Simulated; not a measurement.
# Si4S4Hf4, PBE: a self-consistent calculation at fixed positions

Program: an electronic-structure code (development build), plane waves with its own PAW datasets. The cell is a slab in vacuum. It was generated, and needn't be a real material.

## Input

Lengths are in Å, energies in eV and positions fractional. Keys for the starting density, mixing and convergence are left out.

```yaml
crystal:
  lattice:
    - [7.924197, 0.0, 0.0]
    - [0.02262, 3.449653, 0.0]
    - [0.0, 0.0, 19.728089]
  atoms:
    - { symbol: Si, position: [0.005779, 0.939999, 0.042632] }
    - { symbol: Si, position: [0.974207, 0.016767, 0.223316] }
    - { symbol: Si, position: [0.008057, 0.478483, 0.131597] }
    - { symbol: Si, position: [0.99277, 0.539747, 0.308098] }
    - { symbol: S, position: [0.627626, 0.073828, 0.143646] }
    - { symbol: S, position: [0.627858, 0.995416, 0.310953] }
    - { symbol: S, position: [0.395455, 0.489161, 0.056763] }
    - { symbol: S, position: [0.36005, 0.489217, 0.228855] }
    - { symbol: Hf, position: [0.254928, 0.997876, 0.126953] }
    - { symbol: Hf, position: [0.242108, 0.935483, 0.311348] }
    - { symbol: Hf, position: [0.716918, 0.575719, 0.052312] }
    - { symbol: Hf, position: [0.725105, 0.473649, 0.217759] }
kpoints:
  mp_grid: { grid: [3, 5, 1], shift: [0.5, 0.5, 0.0] }
magnetization:
  spin_polarized: false
scf:
  occupations: { method: fermi_dirac }
  lower_state_search: "off"
hamiltonian:
  pseudopotentials: { kind: paw }
  xc: pbe
basis:
  ecutwfc: 420
```

## Result

- Free energy: -69041.3451 eV per cell, -5753.4454 eV per atom (its zero depends on the PAW datasets)
- Energy extrapolated to zero smearing: -69041.2587 eV per cell
- Valence electrons: 144
- k-points at the start of the run: 8
- Spin: not polarised

Electrons near each atom are the smooth valence density's integral over a sphere (radii in Å: Si 1.40, S 1.32, Hf 1.40). The spheres may overlap, only waves up to 11 Å⁻¹ are summed, and the values aren't ionic charges.

| Atom | Electrons |
|---|---|
| Si 1 | 3.39 |
| Si 2 | 3.83 |
| Si 3 | 3.82 |
| Si 4 | 3.54 |
| S 5 | 5.82 |
| S 6 | 5.25 |
| S 7 | 5.50 |
| S 8 | 5.48 |
| Hf 9 | 24.21 |
| Hf 10 | 24.07 |
| Hf 11 | 23.96 |
| Hf 12 | 24.48 |

Long-wave Fourier components of the smooth valence density, as the integral over the cell of the density times exp(-iG·r), in electrons:

| h k l | d, Å | Re | Im |
|---|---|---|---|
| 0 0 1 | 19.728 | 51.1 | -105 |
| 0 0 2 | 9.864 | -31.4 | -43.3 |
| 1 0 0 | 7.924 | -9.92 | 0.01 |
| 1 0 1 | 7.353 | -13.4 | 22.3 |
| 1 0 -1 | 7.353 | -0.30 | 9.88 |
| 0 0 3 | 6.576 | 5.25 | -6.60 |
| 1 0 2 | 6.178 | 13.0 | 18.0 |
| 1 0 -2 | 6.178 | -14.1 | 4.58 |
| 1 0 3 | 5.060 | -4.42 | -2.29 |
| 1 0 -3 | 5.060 | 6.67 | -6.99 |
| 0 0 4 | 4.932 | 1.09 | -33.6 |
| 1 0 4 | 4.187 | -16.5 | 35.7 |
| 1 0 -4 | 4.187 | 12.2 | 32.0 |
| 2 0 0 | 3.962 | -70.2 | -14.9 |

This state isn't known to be the ground state.
